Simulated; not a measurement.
# Y2Cs2Cd2Se6, r2SCAN: a self-consistent calculation at fixed positions

Program: an electronic-structure code (development build), plane waves with its own PAW datasets. The cell is a known structure type with other elements put in, at an estimated volume, with no exact symmetry. It was generated, and needn't be a real material.

## Input

Lengths are in Å, energies in eV and positions fractional. Keys for the starting density, mixing and convergence are left out.

```yaml
crystal:
  lattice:
    - [4.39606715, -0.0397895, 0.04594302]
    - [2.27165482, -8.1832347, 0.06262189]
    - [-0.11978534, 0.05587244, -11.27490304]
  atoms:
    - { symbol: "Y", position: [0.019745, 0.95379, 0.014982] }
    - { symbol: "Y", position: [0.989302, 0.017127, 0.473898] }
    - { symbol: Cs, position: [0.760633, 0.515539, 0.718011] }
    - { symbol: Cs, position: [0.292394, 0.456204, 0.250453] }
    - { symbol: Cd, position: [0.450425, 0.117816, 0.722874] }
    - { symbol: Cd, position: [0.56116, 0.889771, 0.270654] }
    - { symbol: Se, position: [0.476305, 0.244866, 0.948786] }
    - { symbol: Se, position: [0.613494, 0.734639, 0.454328] }
    - { symbol: Se, position: [0.608728, 0.759537, 0.054576] }
    - { symbol: Se, position: [0.429631, 0.217572, 0.548599] }
    - { symbol: Se, position: [0.117255, 0.875726, 0.727683] }
    - { symbol: Se, position: [0.860438, 0.106809, 0.23588] }
kpoints:
  mp_grid: { grid: [4, 3, 2], shift: [0.5, 0.0, 0.0] }
magnetization:
  spin_polarized: false
scf:
  occupations: { method: fermi_dirac, width: 0.0121 }
  lower_state_search: "off"
hamiltonian:
  pseudopotentials: { kind: paw }
  xc: r2scan
basis:
  ecutwfc: 500
```

## Result

- Free energy: -68512.3658 eV per cell, -5709.3638 eV per atom (its zero depends on the PAW datasets)
- Energy extrapolated to zero smearing: -68512.3658 eV per cell
- Valence electrons: 176
- k-points at the start of the run: 12
- Spin: not polarised

Electrons near each atom are the smooth valence density's integral over a sphere (radii in Å: Y 1.40, Cs 1.40, Cd 1.40, Se 1.40). The spheres may overlap, only waves up to 11 Å⁻¹ are summed, and the values aren't ionic charges.

| Atom | Electrons |
|---|---|
| Y 1 | 8.70 |
| Y 2 | 8.72 |
| Cs 3 | 6.69 |
| Cs 4 | 6.67 |
| Cd 5 | 18.97 |
| Cd 6 | 18.85 |
| Se 7 | 14.94 |
| Se 8 | 15.04 |
| Se 9 | 15.14 |
| Se 10 | 15.48 |
| Se 11 | 14.99 |
| Se 12 | 15.16 |

Long-wave Fourier components of the smooth valence density, as its integral over the cell times exp(-iG·r), in electrons:

| h k l | d, Å | Re | Im |
|---|---|---|---|
| 0 0 1 | 11.273 | -8.39 | -2.91 |
| 0 1 0 | 8.162 | 57.8 | 1.20 |
| 0 1 -1 | 6.641 | -23.4 | 3.94 |
| 0 1 1 | 6.581 | 16.2 | -1.84 |
| 0 0 2 | 5.636 | -10.9 | -9.93 |
| 0 1 -2 | 4.659 | -14.6 | 6.50 |
| 0 1 2 | 4.617 | -19.7 | -3.09 |
| 1 1 0 | 4.263 | -17.5 | 9.10 |
| 1 0 0 | 4.225 | -43.9 | 11.4 |
| 0 2 0 | 4.081 | -21.6 | -2.80 |
| 1 1 -1 | 4.018 | 20.9 | 4.71 |
| 1 0 -1 | 3.979 | -24.4 | 3.61 |
| 1 1 1 | 3.958 | -5.23 | 5.70 |
| 1 0 1 | 3.933 | 29.7 | 2.33 |

This state isn't known to be the ground state.
